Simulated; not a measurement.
# NiZr7O16, r2SCAN: a self-consistent calculation at fixed positions

Program: an electronic-structure code (development build), plane waves with its own PAW datasets. The cell is a crystal's, with a point defect. It was generated, and needn't be a real material.

## Input

Lengths are in Å, energies in eV and positions fractional. Keys for the starting density, mixing and convergence are left out.

```yaml
crystal:
  lattice:
    - [0.0, 5.12216081, 5.12216081]
    - [5.12216081, 0.0, 5.12216081]
    - [5.12216081, 5.12216081, 0.0]
  atoms:
    - { symbol: Ni, position: [0.0, 0.0, 0.0], spin: 2.0 }
    - { symbol: Zr, position: [0.0, 0.0, 0.5] }
    - { symbol: Zr, position: [0.0, 0.5, 0.0] }
    - { symbol: Zr, position: [0.0, 0.5, 0.5] }
    - { symbol: Zr, position: [0.5, 0.0, 0.0] }
    - { symbol: Zr, position: [0.5, 0.0, 0.5] }
    - { symbol: Zr, position: [0.5, 0.5, 0.0] }
    - { symbol: Zr, position: [0.5, 0.5, 0.5] }
    - { symbol: O, position: [0.125, 0.125, 0.125] }
    - { symbol: O, position: [0.125, 0.125, 0.625] }
    - { symbol: O, position: [0.125, 0.625, 0.125] }
    - { symbol: O, position: [0.125, 0.625, 0.625] }
    - { symbol: O, position: [0.625, 0.125, 0.125] }
    - { symbol: O, position: [0.625, 0.125, 0.625] }
    - { symbol: O, position: [0.625, 0.625, 0.125] }
    - { symbol: O, position: [0.625, 0.625, 0.625] }
    - { symbol: O, position: [0.375, 0.375, 0.375] }
    - { symbol: O, position: [0.375, 0.375, 0.875] }
    - { symbol: O, position: [0.375, 0.875, 0.375] }
    - { symbol: O, position: [0.375, 0.875, 0.875] }
    - { symbol: O, position: [0.875, 0.375, 0.375] }
    - { symbol: O, position: [0.875, 0.375, 0.875] }
    - { symbol: O, position: [0.875, 0.875, 0.375] }
    - { symbol: O, position: [0.875, 0.875, 0.875] }
kpoints:
  mp_grid: { grid: [3, 3, 3], shift: [0.0, 0.0, 0.0] }
magnetization:
  spin_polarized: true
scf:
  occupations: { method: fermi_dirac }
hamiltonian:
  pseudopotentials: { kind: paw }
  xc: r2scan
basis:
  ecutwfc: 500
total_charge: -2
```

## Result

- Free energy: -44319.9223 eV per cell, -1846.6634 eV per atom (its zero depends on the PAW datasets)
- Energy extrapolated to zero smearing: -44319.9221 eV per cell
- Valence electrons: 200
- k-points at the start of the run: 14 (the crystal's symmetry wasn't imposed)
- Spin: collinear
- Total spin moment of the cell: about 1.9 μB

Electrons near each atom are the smooth valence density's integral over a sphere (radii in Å: Ni 1.38, Zr 1.40, O 0.95). The spheres may overlap, only waves up to 11 Å⁻¹ are summed, and the values aren't ionic charges. The spin moments are the program's own, from other spheres that don't overlap.

| Atom | Electrons | Spin moment, μB |
|---|---|---|
| Ni 1 | 17.16 | 1.70 |
| Zr 2 | 10.12 | 0.00 |
| Zr 3 | 10.12 | 0.00 |
| Zr 4 | 10.12 | 0.00 |
| Zr 5 | 10.12 | 0.00 |
| Zr 6 | 10.12 | 0.00 |
| Zr 7 | 10.12 | 0.00 |
| Zr 8 | 10.12 | 0.00 |
| O 9 | 5.79 | 0.04 |
| O 10 | 5.79 | 0.04 |
| O 11 | 5.79 | 0.04 |
| O 12 | 5.85 | 0.00 |
| O 13 | 5.80 | 0.00 |
| O 14 | 5.85 | 0.00 |
| O 15 | 5.85 | 0.00 |
| O 16 | 5.85 | 0.00 |
| O 17 | 5.85 | 0.00 |
| O 18 | 5.85 | 0.00 |
| O 19 | 5.85 | 0.00 |
| O 20 | 5.80 | 0.00 |
| O 21 | 5.85 | 0.00 |
| O 22 | 5.79 | 0.04 |
| O 23 | 5.79 | 0.04 |
| O 24 | 5.79 | 0.04 |

Long-wave Fourier components of the smooth valence density, as its integral over the cell times exp(-iG·r), in electrons:

| h k l | d, Å | Re | Im |
|---|---|---|---|
| 0 0 1 | 5.915 | 7.04 | 0.00 |
| 0 1 0 | 5.915 | 7.04 | 0.00 |
| 1 0 0 | 5.915 | 7.00 | 0.00 |
| 1 1 1 | 5.915 | 7.04 | 0.00 |
| 0 1 1 | 5.122 | 7.08 | 0.00 |
| 1 0 1 | 5.122 | 7.08 | 0.00 |
| 1 1 0 | 5.122 | 7.08 | 0.00 |
| 0 1 -1 | 3.622 | 7.55 | 0.00 |
| 1 0 -1 | 3.622 | 7.50 | 0.00 |
| 1 1 2 | 3.622 | 7.55 | 0.00 |
| 1 2 1 | 3.622 | 7.55 | 0.00 |
| 1 -1 0 | 3.622 | 7.50 | 0.00 |
| 2 1 1 | 3.622 | 7.50 | 0.00 |
| 0 1 2 | 3.089 | 7.54 | 0.00 |

This state isn't known to be the ground state.
